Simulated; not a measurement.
# BrCs, PBE: a self-consistent calculation at fixed positions

Program: an electronic-structure code (development build), plane waves with its own PAW datasets. The system is an isolated atom, molecule or cluster in a periodic box.

## Input

Lengths are in Å, energies in eV and positions fractional. Keys for the starting density, mixing and convergence are left out.

```yaml
crystal:
  lattice:
    - [13.344025, 0.0, 0.0]
    - [0.0, 10.331518, 0.0]
    - [0.0, 0.0, 9.264848]
  atoms:
    - { symbol: Br, position: [0.339547613, 0.54369139, 0.486529142], spin: 1.0 }
    - { symbol: Cs, position: [0.660452387, 0.45630861, 0.513470858], spin: 1.0 }
kpoints:
  mp_grid: { grid: [1, 1, 1], shift: [0.0, 0.0, 0.0] }
magnetization:
  spin_polarized: true
scf:
  occupations: { method: gaussian, width: 0.0514 }
hamiltonian:
  pseudopotentials: { kind: paw }
  xc: pbe
basis:
  ecutwfc: 420
```

## Result

- Free energy: -8454.9670 eV per cell, -4227.4835 eV per atom (its zero depends on the PAW datasets)
- Energy extrapolated to zero smearing: -8454.9670 eV per cell
- Valence electrons: 16
- k-points at the start of the run: 1
- Spin: collinear, with every site's spin moment under 0.01 μB

Electrons near each atom are the smooth valence density's integral over a sphere (radii in Å: Br 1.40, Cs 1.40). The spheres may overlap, only waves up to 11 Å⁻¹ are summed, and the values aren't ionic charges.

| Atom | Electrons |
|---|---|
| Br 1 | 5.99 |
| Cs 2 | 6.65 |

Long-wave Fourier components of the smooth valence density, as its integral over the cell times exp(-iG·r), in electrons:

| h k l | d, Å | Re | Im |
|---|---|---|---|
| 1 0 0 | 13.344 | -8.16 | 0.28 |
| 0 1 0 | 10.332 | -14.1 | -0.10 |
| 0 0 1 | 9.265 | -14.3 | 0.03 |
| 1 1 0 | 8.169 | 10.4 | -0.28 |
| 1 -1 0 | 8.169 | 4.02 | -0.34 |
| 1 0 1 | 7.610 | 6.31 | -0.34 |
| 1 0 -1 | 7.610 | 8.25 | -0.32 |
| 0 1 1 | 6.898 | 12.9 | 0.08 |
| 0 1 -1 | 6.898 | 12.3 | 0.15 |
| 2 0 0 | 6.672 | -5.48 | -0.24 |
| 1 1 1 | 6.127 | -8.56 | 0.32 |
| 1 1 -1 | 6.127 | -9.97 | 0.28 |
| 1 -1 1 | 6.127 | -2.58 | 0.38 |
| 1 -1 -1 | 6.127 | -4.60 | 0.38 |

This state isn't known to be the ground state.
